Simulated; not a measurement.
# LaS, a composed functional: a self-consistent calculation at fixed positions

Program: an electronic-structure code (development build), plane waves with its own PAW datasets. The cell matches entry 1538732 of the Crystallography Open Database, at 1.023 times its volume per atom.

## Input

Lengths are in Å, energies in eV and positions fractional. Keys for the starting density, mixing and convergence are left out.

```yaml
crystal:
  lattice:
    - [0.0, 2.91632, 2.91632]
    - [2.91632, 0.0, 2.91632]
    - [2.91632, 2.91632, 0.0]
  atoms:
    - { symbol: La, position: [0.0, 0.0, 0.0] }
    - { symbol: S, position: [0.5, 0.5, 0.5] }
kpoints:
  mp_grid: { grid: [3, 3, 3], shift: [0, 0, 0] }
magnetization:
  spin_polarized: false
scf:
  occupations: { method: fermi_dirac }
hamiltonian:
  pseudopotentials: { kind: paw }
  xc:
    exchange: pbe
    correlation: pbe
    exx: [{ coeff: 0.277, omega: 0.686 }, { coeff: 0.116 }]
basis:
  ecutwfc: 420
```

## Result

The hybrid ran on the mesh above. Its free energy and density were then corrected to a 5×5×5 mesh, by adding the change that a PBE run showed between the two meshes.

- Free energy: -7161.6224 eV per cell, -3580.8112 eV per atom (its zero depends on the PAW datasets)
- Valence electrons: 17
- k-points at the start of the run: 4
- Spin: not polarised

Electrons near each atom are the smooth valence density's integral over a sphere (radii in Å: La 1.40, S 1.32). The spheres may overlap, only waves up to 11 Å⁻¹ are summed, and the values aren't ionic charges.

| Atom | Electrons |
|---|---|
| La 1 | 8.22 |
| S 2 | 5.48 |

Long-wave Fourier components of the smooth valence density, as its integral over the cell times exp(-iG·r), in electrons:

| h k l | d, Å | Re | Im |
|---|---|---|---|
| 0 0 1 | 3.368 | 1.57 | 0.00 |
| 0 1 0 | 3.368 | 1.57 | 0.00 |
| 1 0 0 | 3.368 | 1.57 | 0.00 |
| 1 1 1 | 3.368 | 1.57 | 0.00 |
| 0 1 1 | 2.916 | 6.30 | 0.00 |
| 1 0 1 | 2.916 | 6.30 | 0.00 |
| 1 1 0 | 2.916 | 6.30 | 0.00 |
| 0 1 -1 | 2.062 | 2.47 | 0.00 |
| 1 0 -1 | 2.062 | 2.47 | 0.00 |
| 1 1 2 | 2.062 | 2.47 | 0.00 |
| 1 2 1 | 2.062 | 2.47 | 0.00 |
| 1 -1 0 | 2.062 | 2.47 | 0.00 |
| 2 1 1 | 2.062 | 2.47 | 0.00 |
| 0 1 2 | 1.759 | 0.45 | 0.00 |

This state isn't known to be the ground state.
